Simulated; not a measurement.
# Li6P2O8, r2SCAN: a self-consistent calculation at fixed positions

Program: an electronic-structure code (development build), plane waves with its own PAW datasets. The cell is strained, with displaced atoms. It was generated, and needn't be a real material.

## Input

Lengths are in Å, energies in eV and positions fractional. Keys for the starting density, mixing and convergence are left out.

```yaml
crystal:
  lattice:
    - [6.268148, -0.003186, 0.01515]
    - [-0.00273, 5.380787, 0.005067]
    - [0.01203, 0.004696, 4.983537]
  atoms:
    - { symbol: Li, position: [0.25126, 0.307232, 0.007487] }
    - { symbol: Li, position: [0.278863, 0.652994, 0.466887] }
    - { symbol: Li, position: [0.740581, 0.323728, 0.994876] }
    - { symbol: Li, position: [0.723817, 0.635316, 0.513295] }
    - { symbol: Li, position: [0.472627, 0.856005, 0.993117] }
    - { symbol: Li, position: [0.997762, 0.148499, 0.488909] }
    - { symbol: P, position: [0.012546, 0.85612, 0.010468] }
    - { symbol: P, position: [0.502587, 0.172011, 0.512914] }
    - { symbol: O, position: [0.213256, 0.665434, 0.880823] }
    - { symbol: O, position: [0.297663, 0.323462, 0.38554] }
    - { symbol: O, position: [0.796635, 0.673577, 0.886549] }
    - { symbol: O, position: [0.715827, 0.322114, 0.373684] }
    - { symbol: O, position: [0.983115, 0.095054, 0.894274] }
    - { symbol: O, position: [0.505957, 0.912137, 0.381868] }
    - { symbol: O, position: [0.516362, 0.174813, 0.809112] }
    - { symbol: O, position: [0.993936, 0.802627, 0.336188] }
kpoints:
  mp_grid: { grid: [3, 4, 4], shift: [0.5, 0.0, 0.5] }
magnetization:
  spin_polarized: false
scf:
  occupations: { method: fermi_dirac }
  lower_state_search: "off"
hamiltonian:
  pseudopotentials: { kind: paw }
  xc: r2scan
basis:
  ecutwfc: 500
```

## Result

- Free energy: -7314.5291 eV per cell, -457.1581 eV per atom (its zero depends on the PAW datasets)
- Energy extrapolated to zero smearing: -7314.5291 eV per cell
- Valence electrons: 76
- k-points at the start of the run: 24
- Spin: not polarised

Electrons near each atom are the smooth valence density's integral over a sphere (radii in Å: Li 1.40, P 1.39, O 0.95). The spheres may overlap, only waves up to 11 Å⁻¹ are summed, and the values aren't ionic charges.

| Atom | Electrons |
|---|---|
| Li 1 | 3.32 |
| Li 2 | 3.53 |
| Li 3 | 3.76 |
| Li 4 | 3.62 |
| Li 5 | 3.30 |
| Li 6 | 3.12 |
| P 7 | 8.12 |
| P 8 | 8.87 |
| O 9 | 5.73 |
| O 10 | 5.85 |
| O 11 | 5.73 |
| O 12 | 5.81 |
| O 13 | 6.04 |
| O 14 | 5.92 |
| O 15 | 6.01 |
| O 16 | 5.79 |

Long-wave Fourier components of the smooth valence density, as its integral over the cell times exp(-iG·r), in electrons:

| h k l | d, Å | Re | Im |
|---|---|---|---|
| 1 0 0 | 6.268 | -0.92 | 1.18 |
| 0 1 0 | 5.381 | 4.86 | -0.95 |
| 0 0 1 | 4.984 | -0.34 | -0.51 |
| 1 -1 0 | 4.085 | -1.30 | -8.60 |
| 1 1 0 | 4.081 | 0.92 | 9.52 |
| 1 0 1 | 3.910 | 7.52 | 0.56 |
| 1 0 -1 | 3.892 | 9.03 | -0.52 |
| 0 1 1 | 3.660 | 0.74 | 5.08 |
| 0 1 -1 | 3.653 | 0.97 | 4.54 |
| 1 1 1 | 3.164 | 2.14 | -0.34 |
| 1 -1 1 | 3.162 | 1.24 | 0.21 |
| 1 -1 -1 | 3.156 | 1.33 | 0.78 |
| 1 1 -1 | 3.150 | 2.99 | -0.69 |
| 2 0 0 | 3.134 | 1.57 | 1.50 |

This state isn't known to be the ground state.
